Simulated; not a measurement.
# Th2Se6Mn2, PBE: a self-consistent calculation at fixed positions

Program: an electronic-structure code (development build), plane waves with its own PAW datasets. The cell is disordered. It was generated, and needn't be a real material.

## Input

Lengths are in Å, energies in eV and positions fractional. Keys for the starting density, mixing and convergence are left out.

```yaml
crystal:
  lattice:
    - [5.627327, -0.706734, -1.019444]
    - [-0.676782, 5.964927, -0.257971]
    - [0.675442, -0.121538, 7.257024]
  atoms:
    - { symbol: Th, position: [0.770207, 0.59941, 0.490964] }
    - { symbol: Th, position: [0.246527, 0.616648, 0.187051] }
    - { symbol: Se, position: [0.631938, 0.052304, 0.728226] }
    - { symbol: Se, position: [0.303966, 0.675025, 0.652732] }
    - { symbol: Mn, position: [0.97833, 0.86794, 0.889819] }
    - { symbol: Mn, position: [0.279397, 0.283396, 0.819966] }
    - { symbol: Se, position: [0.073879, 0.227942, 0.449384] }
    - { symbol: Se, position: [0.299894, 0.127095, 0.164545] }
    - { symbol: Se, position: [0.715283, 0.474429, 0.004786] }
    - { symbol: Se, position: [0.767366, 0.965456, 0.195698] }
kpoints:
  mp_grid: { grid: [3, 3, 3], shift: [0.0, 0.0, 0.0] }
magnetization:
  spin_polarized: false
scf:
  occupations: { method: fermi_dirac }
  lower_state_search: "off"
hamiltonian:
  pseudopotentials: { kind: paw }
  xc: pbe
basis:
  ecutwfc: 420
```

## Result

- Free energy: -67079.9500 eV per cell, -6707.9950 eV per atom (its zero depends on the PAW datasets)
- Energy extrapolated to zero smearing: -67079.6930 eV per cell
- Valence electrons: 150
- k-points at the start of the run: 14
- Spin: not polarised

Electrons near each atom are the smooth valence density's integral over a sphere (radii in Å: Th 1.40, Se 1.40, Mn 1.40). The spheres may overlap, only waves up to 11 Å⁻¹ are summed, and the values aren't ionic charges.

| Atom | Electrons |
|---|---|
| Th 1 | 8.47 |
| Th 2 | 8.52 |
| Se 3 | 14.84 |
| Se 4 | 14.96 |
| Mn 5 | 14.14 |
| Mn 6 | 14.08 |
| Se 7 | 14.97 |
| Se 8 | 15.02 |
| Se 9 | 14.90 |
| Se 10 | 14.92 |

Long-wave Fourier components of the smooth valence density, as its integral over the cell times exp(-iG·r), in electrons:

| h k l | d, Å | Re | Im |
|---|---|---|---|
| 0 0 1 | 7.234 | 13.7 | 7.19 |
| 0 1 0 | 5.832 | 11.8 | -7.94 |
| 1 0 0 | 5.587 | 4.53 | -6.14 |
| 0 1 -1 | 4.757 | 10.5 | 4.40 |
| 1 0 -1 | 4.657 | -8.93 | 17.2 |
| 1 -1 0 | 4.601 | 18.8 | 5.81 |
| 0 1 1 | 4.351 | -0.62 | -4.75 |
| 1 0 1 | 4.218 | 0.86 | 1.23 |
| 1 -1 -1 | 3.904 | 13.2 | -20.2 |
| 1 -1 1 | 3.861 | 11.9 | -37.9 |
| 1 1 0 | 3.636 | -8.80 | 10.8 |
| 0 0 2 | 3.617 | -12.7 | -9.43 |
| 1 1 -1 | 3.422 | 16.9 | 4.15 |
| 0 1 -2 | 3.207 | -40.7 | 2.93 |

This state isn't known to be the ground state.
